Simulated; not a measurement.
# O2CuMo, PBE0: a self-consistent calculation at fixed positions

Program: an electronic-structure code (development build), plane waves with its own PAW datasets. The cell is a known structure type with other elements put in, at an estimated volume. It was generated, and needn't be a real material.

## Input

Lengths are in Å, energies in eV and positions fractional. Keys for the starting density, mixing and convergence are left out.

```yaml
crystal:
  lattice:
    - [1.455613, 2.521195, 0.0]
    - [-1.455613, 2.521195, 0.0]
    - [0.0, -1.680793, 6.011523]
  atoms:
    - { symbol: O, position: [0.125, 0.125, 0.375] }
    - { symbol: O, position: [0.875, 0.875, 0.625] }
    - { symbol: Cu, position: [0.0, 0.0, 0.0], spin: 1.0 }
    - { symbol: Mo, position: [0.5, 0.5, 0.5], spin: 2.0 }
kpoints:
  mp_grid: { grid: [7, 7, 3], shift: [0, 0, 0] }
magnetization:
  spin_polarized: true
scf:
  occupations: { method: methfessel_paxton, width: 0.0606 }
hamiltonian:
  pseudopotentials: { kind: paw }
  xc: pbe0
basis:
  ecutwfc: 420
```

## Result

- Free energy: -12711.4078 eV per cell, -3177.8520 eV per atom (its zero depends on the PAW datasets)
- Energy extrapolated to zero smearing: -12711.4078 eV per cell
- Valence electrons: 45
- k-points at the start of the run: 44
- Spin: collinear
- Total spin moment of the cell: about 2.2 μB

Electrons near each atom are the smooth valence density's integral over a sphere (radii in Å: O 0.95, Cu 1.40, Mo 1.40). The spheres may overlap, only waves up to 11 Å⁻¹ are summed, and the values aren't ionic charges. The spin moments are the program's own, from other spheres that don't overlap.

| Atom | Electrons | Spin moment, μB |
|---|---|---|
| O 1 | 6.16 | 0.06 |
| O 2 | 6.16 | 0.06 |
| Cu 3 | 18.20 | 0.03 |
| Mo 4 | 15.05 | 1.01 |

Long-wave Fourier components of the smooth valence density, as its integral over the cell times exp(-iG·r), in electrons:

| h k l | d, Å | Re | Im |
|---|---|---|---|
| 0 0 1 | 6.011 | -1.96 | 0.00 |
| 0 0 2 | 3.006 | 22.5 | 0.00 |
| 1 0 0 | 2.497 | 12.7 | 0.00 |
| 1 1 -1 | 2.497 | 12.7 | 0.00 |
| 0 1 0 | 2.497 | 12.7 | 0.00 |
| 1 0 -1 | 2.428 | 19.1 | 0.00 |
| 1 1 0 | 2.428 | 19.1 | 0.00 |
| 0 1 -1 | 2.428 | 19.1 | 0.00 |
| 1 0 1 | 2.200 | 10.6 | 0.00 |
| 0 1 1 | 2.200 | 10.6 | 0.00 |
| 1 1 -2 | 2.200 | 10.6 | 0.00 |
| 1 0 -2 | 2.066 | 2.52 | 0.00 |
| 1 1 1 | 2.066 | 2.51 | 0.00 |
| 0 1 -2 | 2.066 | 2.52 | 0.00 |

This state isn't known to be the ground state.
